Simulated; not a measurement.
# ReF6MgHf2, a composed functional: a self-consistent calculation at fixed positions

Program: an electronic-structure code (development build), plane waves with its own PAW datasets. The cell is a known structure type with other elements put in, at an estimated volume. It was generated, and needn't be a real material.

## Input

Lengths are in Å, energies in eV and positions fractional. Keys for the starting density, mixing and convergence are left out.

```yaml
crystal:
  lattice:
    - [0.0, 5.438607, 0.0]
    - [5.438607, 0.0, 0.0]
    - [2.719303, 2.719303, -3.867591]
  atoms:
    - { symbol: Re, position: [0.0, 0.0, 0.0] }
    - { symbol: F, position: [0.2466, 0.2466, 0.0] }
    - { symbol: F, position: [0.2466, 0.7534, 0.0] }
    - { symbol: F, position: [0.7534, 0.7534, 0.0] }
    - { symbol: F, position: [0.7534, 0.2466, 0.0] }
    - { symbol: Mg, position: [0.5, 0.5, 0.0] }
    - { symbol: F, position: [0.2471, 0.2471, 0.5058] }
    - { symbol: F, position: [0.7529, 0.7529, 0.4942] }
    - { symbol: Hf, position: [0.75, 0.25, 0.5] }
    - { symbol: Hf, position: [0.25, 0.75, 0.5] }
kpoints:
  mp_grid: { grid: [4, 4, 5], shift: [0.5, 0.5, 0.0] }
magnetization:
  spin_polarized: false
scf:
  occupations: { method: cold, width: 0.0411 }
  lower_state_search: "off"
hamiltonian:
  pseudopotentials: { kind: paw }
  xc: { exchange: r2scan, correlation: pbesol }
basis:
  ecutwfc: 500
```

## Result

- Free energy: -49170.3318 eV per cell, -4917.0332 eV per atom (its zero depends on the PAW datasets)
- Energy extrapolated to zero smearing: -49170.3310 eV per cell
- Valence electrons: 119
- k-points at the start of the run: 26
- Spin: not polarised

Electrons near each atom are the smooth valence density's integral over a sphere (radii in Å: Re 1.40, F 0.96, Mg 1.40, Hf 1.40). The spheres may overlap, only waves up to 11 Å⁻¹ are summed, and the values aren't ionic charges.

| Atom | Electrons |
|---|---|
| Re 1 | 15.23 |
| F 2 | 6.89 |
| F 3 | 6.89 |
| F 4 | 6.89 |
| F 5 | 6.89 |
| Mg 6 | 10.24 |
| F 7 | 6.88 |
| F 8 | 6.88 |
| Hf 9 | 23.81 |
| Hf 10 | 23.81 |

Long-wave Fourier components of the smooth valence density, as its integral over the cell times exp(-iG·r), in electrons:

| h k l | d, Å | Re | Im |
|---|---|---|---|
| 0 1 0 | 4.449 | 3.83 | 0.00 |
| 0 1 1 | 4.449 | 3.83 | 0.00 |
| 1 0 1 | 4.449 | 3.83 | 0.00 |
| 1 0 0 | 4.449 | 3.83 | 0.00 |
| 0 0 1 | 3.868 | -9.77 | 0.00 |
| 1 -1 0 | 3.846 | -9.80 | 0.00 |
| 1 1 1 | 3.846 | -9.80 | 0.00 |
| 1 1 2 | 2.727 | 36.5 | 0.00 |
| 1 -1 1 | 2.727 | 36.5 | 0.00 |
| 1 1 0 | 2.727 | 36.5 | 0.00 |
| 1 -1 -1 | 2.727 | 36.5 | 0.00 |
| 0 2 1 | 2.719 | 36.4 | 0.00 |
| 2 0 1 | 2.719 | 36.4 | 0.00 |
| 0 1 2 | 2.330 | -0.30 | 0.00 |

This state isn't known to be the ground state.
